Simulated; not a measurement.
# Ba2W2S2O2, BLYP: a self-consistent calculation at fixed positions

Program: an electronic-structure code (development build), plane waves with its own PAW datasets. The cell is a known structure type with other elements put in, then strained and with its atoms displaced. It was generated, and needn't be a real material.

## Input

Lengths are in Å, energies in eV and positions fractional. Keys for the starting density, mixing and convergence are left out.

```yaml
crystal:
  lattice:
    - [4.066074, -0.003824, -0.19102]
    - [2.039241, -6.49324, -0.163814]
    - [0.294951, -0.065014, -6.175254]
  atoms:
    - { symbol: Ba, position: [0.393368, 0.219642, 0.762018] }
    - { symbol: Ba, position: [0.607355, 0.791207, 0.243777] }
    - { symbol: W, position: [0.070381, 0.813029, 0.763097], spin: 1, spin_axis: [0.47187, -0.00948, -0.88162] }
    - { symbol: W, position: [0.892335, 0.20503, 0.250385], spin: 1, spin_axis: [0.42025, 0.00935, 0.90736] }
    - { symbol: S, position: [0.706394, 0.611972, 0.752278] }
    - { symbol: S, position: [0.292741, 0.393204, 0.252484] }
    - { symbol: O, position: [0.008428, 0.990748, 0.000446] }
    - { symbol: O, position: [0.9862, 0.004069, 0.511471] }
kpoints:
  mp_grid: { grid: [5, 3, 3], shift: [0.0, 0.5, 0.0] }
magnetization:
  noncollinear: true
  spin_orbit: false
scf:
  occupations: { method: fermi_dirac, width: 0.026 }
hamiltonian:
  pseudopotentials: { kind: paw }
  xc: blyp
total_charge: 1
basis:
  ecutwfc: 420
```

## Result

- Free energy: -35722.5698 eV per cell, -4465.3212 eV per atom (its zero depends on the PAW datasets)
- Energy extrapolated to zero smearing: -35722.5624 eV per cell
- Valence electrons: 71
- k-points at the start of the run: 23
- Spin: spinor wavefunctions, with every site's spin moment under 0.01 μB

Electrons near each atom are the smooth valence density's integral over a sphere (radii in Å: Ba 1.40, W 1.40, S 1.32, O 0.95). The spheres may overlap, only waves up to 11 Å⁻¹ are summed, and the values aren't ionic charges.

| Atom | Electrons |
|---|---|
| Ba 1 | 7.39 |
| Ba 2 | 7.39 |
| W 3 | 12.76 |
| W 4 | 12.48 |
| S 5 | 5.45 |
| S 6 | 5.49 |
| O 7 | 5.74 |
| O 8 | 5.70 |

Long-wave Fourier components of the smooth valence density, as its integral over the cell times exp(-iG·r), in electrons:

| h k l | d, Å | Re | Im |
|---|---|---|---|
| 0 1 0 | 6.490 | 14.7 | -0.29 |
| 0 0 1 | 6.154 | 1.80 | 0.33 |
| 0 1 1 | 4.513 | -12.6 | 2.23 |
| 0 1 -1 | 4.420 | 13.5 | -0.02 |
| 1 1 0 | 3.869 | 13.5 | 1.54 |
| 1 0 0 | 3.868 | 15.7 | 2.05 |
| 1 1 1 | 3.428 | -9.74 | -0.01 |
| 1 0 1 | 3.406 | 8.04 | 0.32 |
| 0 2 0 | 3.245 | -8.86 | 2.16 |
| 1 0 -1 | 3.157 | -6.92 | -2.15 |
| 1 1 -1 | 3.142 | 9.11 | 0.41 |
| 0 0 2 | 3.077 | -18.7 | 1.02 |
| 1 2 0 | 2.958 | 11.7 | 0.05 |
| 1 -1 0 | 2.957 | 12.9 | -0.32 |

This state isn't known to be the ground state.
